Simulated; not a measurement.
# Fe3CoC4, a composed functional: a self-consistent calculation at fixed positions

Program: an electronic-structure code (development build), plane waves with its own PAW datasets. The cell is a known structure type with other elements put in, then strained and with its atoms displaced. It was generated, and needn't be a real material.

## Input

Lengths are in Å, energies in eV and positions fractional. Keys for the starting density, mixing and convergence are left out.

```yaml
crystal:
  lattice:
    - [-0.023835, 4.119516, -0.015232]
    - [3.002181, -0.017703, 0.034998]
    - [1.424182, 2.071916, -5.431044]
  atoms:
    - { symbol: Fe, position: [0.495152, 0.998508, 0.015304] }
    - { symbol: Fe, position: [0.191686, 0.17287, 0.620163] }
    - { symbol: Fe, position: [0.814396, 0.824042, 0.378443] }
    - { symbol: Co, position: [0.00106, 0.504937, 0.992919] }
    - { symbol: C, position: [0.528211, 0.371476, 0.255658] }
    - { symbol: C, position: [0.202636, 0.365865, 0.255942] }
    - { symbol: C, position: [0.472673, 0.621017, 0.741606] }
    - { symbol: C, position: [0.789878, 0.625201, 0.747441] }
kpoints:
  mp_grid: { grid: [5, 6, 4], shift: [0.0, 0.0, 0.5] }
magnetization:
  spin_polarized: false
scf:
  occupations: { method: fermi_dirac, width: 0.0843 }
  lower_state_search: "off"
hamiltonian:
  pseudopotentials: { kind: paw }
  xc:
    exchange: { pbe: { weight: 1.0, kappa: 1.282, mu: 0.1114 } }
    correlation: pbe
basis:
  ecutwfc: 420
```

## Result

- Free energy: -19384.1089 eV per cell, -2423.0136 eV per atom (its zero depends on the PAW datasets)
- Energy extrapolated to zero smearing: -19383.9743 eV per cell
- Valence electrons: 81
- k-points at the start of the run: 60
- Spin: not polarised

Electrons near each atom are the smooth valence density's integral over a sphere (radii in Å: Fe 1.40, Co 1.39, C 1.06). The spheres may overlap, only waves up to 11 Å⁻¹ are summed, and the values aren't ionic charges.

| Atom | Electrons |
|---|---|
| Fe 1 | 16.56 |
| Fe 2 | 16.23 |
| Fe 3 | 16.24 |
| Co 4 | 17.82 |
| C 5 | 4.37 |
| C 6 | 4.39 |
| C 7 | 4.37 |
| C 8 | 4.40 |

Long-wave Fourier components of the smooth valence density, as its integral over the cell times exp(-iG·r), in electrons:

| h k l | d, Å | Re | Im |
|---|---|---|---|
| 0 0 1 | 5.440 | 8.37 | -0.78 |
| 1 0 1 | 3.862 | 6.33 | 1.18 |
| 1 0 0 | 3.843 | 6.81 | -0.62 |
| 0 1 0 | 2.911 | 2.99 | 0.42 |
| 0 1 1 | 2.876 | -0.97 | -1.20 |
| 1 0 2 | 2.732 | -15.2 | 3.02 |
| 0 0 2 | 2.720 | 15.4 | -0.98 |
| 1 0 -1 | 2.712 | -14.9 | -1.38 |
| 1 -1 0 | 2.439 | 2.55 | -1.12 |
| 1 1 1 | 2.413 | 2.24 | 0.51 |
| 0 1 -1 | 2.339 | -14.5 | 1.88 |
| 0 1 2 | 2.286 | -12.9 | -2.55 |
| 1 -1 1 | 2.245 | -32.0 | 0.28 |
| 1 1 0 | 2.217 | -31.7 | 0.05 |

This state isn't known to be the ground state.
